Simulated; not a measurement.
# Dy2Cu8P6, r2SCAN: a self-consistent calculation at fixed positions

Program: an electronic-structure code (development build), plane waves with its own PAW datasets. The cell is a known structure type with other elements put in, at an estimated volume. It was generated, and needn't be a real material.

## Input

Lengths are in Å, energies in eV and positions fractional. Keys for the starting density, mixing and convergence are left out.

```yaml
crystal:
  lattice:
    - [5.748786, 0.0, 0.0]
    - [0.0, 5.748786, 0.0]
    - [0.0, 0.0, 7.303057]
  atoms:
    - { symbol: Dy, position: [0.25, 0.25, 0.02013] }
    - { symbol: Dy, position: [0.75, 0.75, 0.97987] }
    - { symbol: Cu, position: [0.48269, 0.01731, 0.67259] }
    - { symbol: Cu, position: [0.48269, 0.48269, 0.67259] }
    - { symbol: Cu, position: [0.01731, 0.48269, 0.67259] }
    - { symbol: Cu, position: [0.01731, 0.01731, 0.67259] }
    - { symbol: Cu, position: [0.98269, 0.98269, 0.32741] }
    - { symbol: Cu, position: [0.98269, 0.51731, 0.32741] }
    - { symbol: Cu, position: [0.51731, 0.51731, 0.32741] }
    - { symbol: Cu, position: [0.51731, 0.98269, 0.32741] }
    - { symbol: P, position: [0.75, 0.25, 0.8466] }
    - { symbol: P, position: [0.25, 0.75, 0.8466] }
    - { symbol: P, position: [0.25, 0.75, 0.1534] }
    - { symbol: P, position: [0.75, 0.25, 0.1534] }
    - { symbol: P, position: [0.25, 0.25, 0.4756] }
    - { symbol: P, position: [0.75, 0.75, 0.5244] }
kpoints:
  mp_grid: { grid: [3, 3, 3], shift: [0.0, 0.0, 0.5] }
magnetization:
  spin_polarized: false
scf:
  occupations: { method: fermi_dirac }
  lower_state_search: standard
hamiltonian:
  pseudopotentials: { kind: paw }
  xc: r2scan
basis:
  ecutwfc: 500
```

## Result

- Free energy: -78840.4186 eV per cell, -4927.5262 eV per atom (its zero depends on the PAW datasets)
- Energy extrapolated to zero smearing: -78840.0938 eV per cell
- Valence electrons: 222
- k-points at the start of the run: 14 (the crystal's symmetry wasn't imposed)
- Spin: not polarised

Electrons near each atom are the smooth valence density's integral over a sphere (radii in Å: Dy 1.40, Cu 1.40, P 1.39). The spheres may overlap, only waves up to 11 Å⁻¹ are summed, and the values aren't ionic charges.

| Atom | Electrons |
|---|---|
| Dy 1 | 17.88 |
| Dy 2 | 17.88 |
| Cu 3 | 18.85 |
| Cu 4 | 18.85 |
| Cu 5 | 18.85 |
| Cu 6 | 18.85 |
| Cu 7 | 18.85 |
| Cu 8 | 18.85 |
| Cu 9 | 18.85 |
| Cu 10 | 18.85 |
| P 11 | 4.82 |
| P 12 | 4.82 |
| P 13 | 4.82 |
| P 14 | 4.82 |
| P 15 | 4.84 |
| P 16 | 4.84 |

Long-wave Fourier components of the smooth valence density, as its integral over the cell times exp(-iG·r), in electrons:

| h k l | d, Å | Re | Im |
|---|---|---|---|
| 0 0 1 | 7.303 | -30.3 | 0.00 |
| 0 1 1 | 4.517 | 7.84 | 0.00 |
| 0 1 -1 | 4.517 | -7.84 | 0.00 |
| 1 0 1 | 4.517 | 7.84 | 0.01 |
| 1 0 -1 | 4.517 | -7.84 | -0.01 |
| 1 1 0 | 4.065 | -26.0 | 0.00 |
| 1 -1 0 | 4.065 | 26.0 | 0.00 |
| 0 0 2 | 3.651 | -42.0 | 0.00 |
| 1 1 1 | 3.552 | -16.9 | 0.00 |
| 1 1 -1 | 3.552 | -16.9 | 0.00 |
| 1 -1 1 | 3.552 | 16.9 | 0.00 |
| 1 -1 -1 | 3.552 | 16.9 | 0.00 |
| 0 1 2 | 3.082 | -16.0 | 0.00 |
| 0 1 -2 | 3.082 | 16.0 | 0.00 |

This state isn't known to be the ground state.
